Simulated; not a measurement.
# Si2YbOs2, a composed functional: a self-consistent calculation at fixed positions

Program: an electronic-structure code (development build), plane waves with its own PAW datasets. The cell is a known structure type with other elements put in, at an estimated volume. It was generated, and needn't be a real material.

## Input

Lengths are in Å, energies in eV and positions fractional. Keys for the starting density, mixing and convergence are left out.

```yaml
crystal:
  lattice:
    - [0.0, 3.975847, 0.0]
    - [3.975847, 0.0, 0.0]
    - [1.987923, 1.987923, -4.925763]
  atoms:
    - { symbol: Si, position: [0.375, 0.375, 0.25] }
    - { symbol: Si, position: [0.625, 0.625, 0.75] }
    - { symbol: Yb, position: [0.0, 0.0, 0.0] }
    - { symbol: Os, position: [0.75, 0.25, 0.5] }
    - { symbol: Os, position: [0.25, 0.75, 0.5] }
kpoints:
  mp_grid: { grid: [3, 3, 2], shift: [0, 0, 0] }
magnetization:
  spin_polarized: false
scf:
  occupations: { method: fermi_dirac }
hamiltonian:
  pseudopotentials: { kind: paw }
  xc:
    exchange: pbe
    correlation: pbe
    exx: { coeff: 0.148, omega: 0.102 }
basis:
  ecutwfc: 420
```

## Result

The hybrid ran on the mesh above. Its free energy and density were then corrected to a 5×5×4 mesh, by adding the change that a PBE run showed between the two meshes.

- Free energy: -37839.7119 eV per cell, -7567.9424 eV per atom (its zero depends on the PAW datasets)
- Valence electrons: 64
- k-points at the start of the run: 8
- Spin: not polarised

Electrons near each atom are the smooth valence density's integral over a sphere (radii in Å: Si 1.40, Yb 1.40, Os 1.40). The spheres may overlap, only waves up to 11 Å⁻¹ are summed, and the values aren't ionic charges.

| Atom | Electrons |
|---|---|
| Si 1 | 4.39 |
| Si 2 | 4.39 |
| Yb 3 | 22.17 |
| Os 4 | 15.37 |
| Os 5 | 15.37 |

Long-wave Fourier components of the smooth valence density, as its integral over the cell times exp(-iG·r), in electrons:

| h k l | d, Å | Re | Im |
|---|---|---|---|
| 0 0 1 | 4.926 | -5.40 | 0.00 |
| 0 1 0 | 3.687 | 15.9 | 0.00 |
| 0 1 1 | 3.687 | 15.9 | 0.00 |
| 1 0 0 | 3.687 | 15.9 | 0.00 |
| 1 0 1 | 3.687 | 15.9 | 0.00 |
| 1 1 1 | 2.811 | 0.68 | 0.00 |
| 1 -1 0 | 2.811 | 0.67 | 0.00 |
| 0 1 2 | 2.532 | 15.6 | 0.00 |
| 0 1 -1 | 2.532 | 15.6 | 0.00 |
| 1 0 2 | 2.532 | 15.6 | 0.00 |
| 1 0 -1 | 2.532 | 15.6 | 0.00 |
| 0 0 2 | 2.463 | 27.5 | 0.00 |
| 1 -1 1 | 2.442 | 28.4 | 0.00 |
| 1 -1 -1 | 2.442 | 28.4 | 0.00 |

This state isn't known to be the ground state.
